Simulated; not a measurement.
# YNb6Sn6, PBE: a self-consistent calculation at fixed positions

Program: an electronic-structure code (development build), plane waves with its own PAW datasets. The cell is strained, with displaced atoms. It was generated, and needn't be a real material.

## Input

Lengths are in Å, energies in eV and positions fractional. Keys for the starting density, mixing and convergence are left out.

```yaml
crystal:
  lattice:
    - [2.980528, 4.971694, 0.139806]
    - [-2.700572, 4.810061, 0.094126]
    - [0.075475, 0.223159, 9.829876]
  atoms:
    - { symbol: "Y", position: [0.997606, 0.016758, 0.492448] }
    - { symbol: Nb, position: [0.484871, 0.506399, 0.255251] }
    - { symbol: Nb, position: [0.485789, 0.989637, 0.244955] }
    - { symbol: Nb, position: [0.005864, 0.486997, 0.243702] }
    - { symbol: Nb, position: [0.992584, 0.5169, 0.736392] }
    - { symbol: Nb, position: [0.502131, 0.984719, 0.755497] }
    - { symbol: Nb, position: [0.479729, 0.517154, 0.758578] }
    - { symbol: Sn, position: [0.991458, 0.000322, 0.166346] }
    - { symbol: Sn, position: [0.99092, 0.989384, 0.829361] }
    - { symbol: Sn, position: [0.663128, 0.673868, 0.998515] }
    - { symbol: Sn, position: [0.322455, 0.346227, 0.996732] }
    - { symbol: Sn, position: [0.661891, 0.671552, 0.493246] }
    - { symbol: Sn, position: [0.307714, 0.336024, 0.489176] }
kpoints:
  mp_grid: { grid: [4, 4, 2], shift: [0.5, 0.0, 0.0] }
magnetization:
  spin_polarized: false
scf:
  occupations: { method: fermi_dirac }
  lower_state_search: "off"
hamiltonian:
  pseudopotentials: { kind: paw }
  xc: pbe
basis:
  ecutwfc: 420
```

## Result

- Free energy: -67310.4246 eV per cell, -5177.7250 eV per atom (its zero depends on the PAW datasets)
- Energy extrapolated to zero smearing: -67310.3262 eV per cell
- Valence electrons: 173
- k-points at the start of the run: 16
- Spin: not polarised

Electrons near each atom are the smooth valence density's integral over a sphere (radii in Å: Y 1.40, Nb 1.40, Sn 1.40). The spheres may overlap, only waves up to 11 Å⁻¹ are summed, and the values aren't ionic charges.

| Atom | Electrons |
|---|---|
| Y 1 | 8.87 |
| Nb 2 | 11.48 |
| Nb 3 | 11.51 |
| Nb 4 | 11.47 |
| Nb 5 | 11.43 |
| Nb 6 | 11.49 |
| Nb 7 | 11.48 |
| Sn 8 | 12.42 |
| Sn 9 | 12.42 |
| Sn 10 | 12.41 |
| Sn 11 | 12.41 |
| Sn 12 | 12.47 |
| Sn 13 | 12.50 |

Long-wave Fourier components of the smooth valence density, as its integral over the cell times exp(-iG·r), in electrons:

| h k l | d, Å | Re | Im |
|---|---|---|---|
| 0 0 1 | 9.821 | 3.35 | -1.42 |
| 1 0 0 | 5.030 | -10.1 | -3.02 |
| 0 0 2 | 4.910 | -19.1 | 2.89 |
| 1 1 0 | 4.881 | -13.3 | -0.96 |
| 0 1 0 | 4.789 | -12.0 | 4.18 |
| 1 0 1 | 4.544 | -0.93 | 0.89 |
| 1 1 1 | 4.453 | 2.13 | 2.71 |
| 1 0 -1 | 4.414 | 2.51 | 0.68 |
| 0 1 1 | 4.323 | -0.10 | 1.76 |
| 1 1 -1 | 4.293 | 6.02 | 2.23 |
| 0 1 -1 | 4.286 | 6.87 | 1.23 |
| 1 0 2 | 3.579 | -3.65 | -3.58 |
| 1 1 2 | 3.544 | -8.35 | 1.35 |
| 1 0 -2 | 3.453 | -5.38 | 4.94 |

This state isn't known to be the ground state.
